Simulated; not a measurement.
# Cu5Y, PBE +U: a self-consistent calculation at fixed positions

Program: an electronic-structure code (development build), plane waves with its own PAW datasets. The cell is strained, with displaced atoms. It was generated, and needn't be a real material.

## Input

Lengths are in Å, energies in eV and positions fractional. Keys for the starting density, mixing and convergence are left out.

```yaml
crystal:
  lattice:
    - [5.004909, 0.007666, 0.007404]
    - [-2.495815, 4.330723, -0.005689]
    - [0.006061, -0.001878, 4.083283]
  atoms:
    - { symbol: Cu, position: [0.492146, 0.992068, 0.491231], spin: 1, spin_axis: [0.0498, -0.81939, -0.57107] }
    - { symbol: Cu, position: [0.488826, 0.504201, 0.510466], spin: 1, spin_axis: [-0.22081, -0.96834, -0.11644] }
    - { symbol: Cu, position: [0.993932, 0.492738, 0.499286], spin: 1, spin_axis: [-0.29159, 0.93189, 0.21575] }
    - { symbol: Cu, position: [0.337934, 0.670767, 0.999989], spin: 1, spin_axis: [-0.81476, 0.48313, -0.32055] }
    - { symbol: Cu, position: [0.667664, 0.327256, 0.006607], spin: 1, spin_axis: [-0.70057, -0.35578, 0.61856] }
    - { symbol: "Y", position: [0.002335, 0.011034, 0.988982] }
kpoints:
  mp_grid: { grid: [4, 4, 5], shift: [0.5, 0.5, 0.0] }
magnetization:
  noncollinear: true
  spin_orbit: false
scf:
  occupations: { method: fermi_dirac }
hamiltonian:
  pseudopotentials: { kind: paw }
  xc: pbe
  hubbard:
    projectors: all-electron-ortho-atomic
    sites: [{ species: Cu, l: d, u: 3.44, j: 0.43 }]
basis:
  ecutwfc: 420
```

## Result

- Free energy: -36974.1780 eV per cell, -6162.3630 eV per atom (its zero depends on the PAW datasets)
- Energy extrapolated to zero smearing: -36974.1378 eV per cell
- Valence electrons: 106
- k-points at the start of the run: 80
- Spin: spinor wavefunctions, with every site's spin moment under 0.01 μB

Electrons near each atom are the smooth valence density's integral over a sphere (radii in Å: Cu 1.40, Y 1.40). The spheres may overlap, only waves up to 11 Å⁻¹ are summed, and the values aren't ionic charges.

| Atom | Electrons |
|---|---|
| Cu 1 | 18.86 |
| Cu 2 | 18.85 |
| Cu 3 | 18.85 |
| Cu 4 | 18.80 |
| Cu 5 | 18.78 |
| Y 6 | 8.82 |

Eigenvalues of the Hubbard occupation matrices (spin and orbital together):

- Cu 1 3d: 0.98 0.98 0.98 0.98 0.98 0.98 0.98 0.98 0.98 0.98
- Cu 2 3d: 0.98 0.98 0.98 0.98 0.98 0.98 0.98 0.98 0.98 0.98
- Cu 3 3d: 0.98 0.98 0.98 0.98 0.98 0.98 0.98 0.98 0.98 0.98
- Cu 4 3d: 0.98 0.98 0.98 0.98 0.98 0.98 0.98 0.98 0.98 0.98
- Cu 5 3d: 0.98 0.98 0.98 0.98 0.98 0.98 0.98 0.98 0.98 0.98

Long-wave Fourier components of the smooth valence density, as its integral over the cell times exp(-iG·r), in electrons:

| h k l | d, Å | Re | Im |
|---|---|---|---|
| 1 0 0 | 4.340 | -26.2 | -1.16 |
| 0 1 0 | 4.335 | -25.0 | -0.10 |
| 1 -1 0 | 4.329 | -26.6 | 2.55 |
| 0 0 1 | 4.083 | -9.27 | -0.09 |
| 1 0 1 | 2.977 | 5.35 | 1.79 |
| 1 -1 1 | 2.975 | 4.09 | 1.63 |
| 0 1 -1 | 2.974 | 6.45 | 0.18 |
| 1 0 -1 | 2.971 | 4.21 | 0.92 |
| 0 1 1 | 2.971 | 5.44 | -1.93 |
| 1 -1 -1 | 2.966 | 5.32 | -3.37 |
| 1 1 0 | 2.506 | 17.4 | -2.49 |
| 2 -1 0 | 2.502 | 17.5 | -2.90 |
| 1 -2 0 | 2.499 | 17.3 | -1.96 |
| 2 0 0 | 2.170 | 27.7 | 4.11 |

This state isn't known to be the ground state.
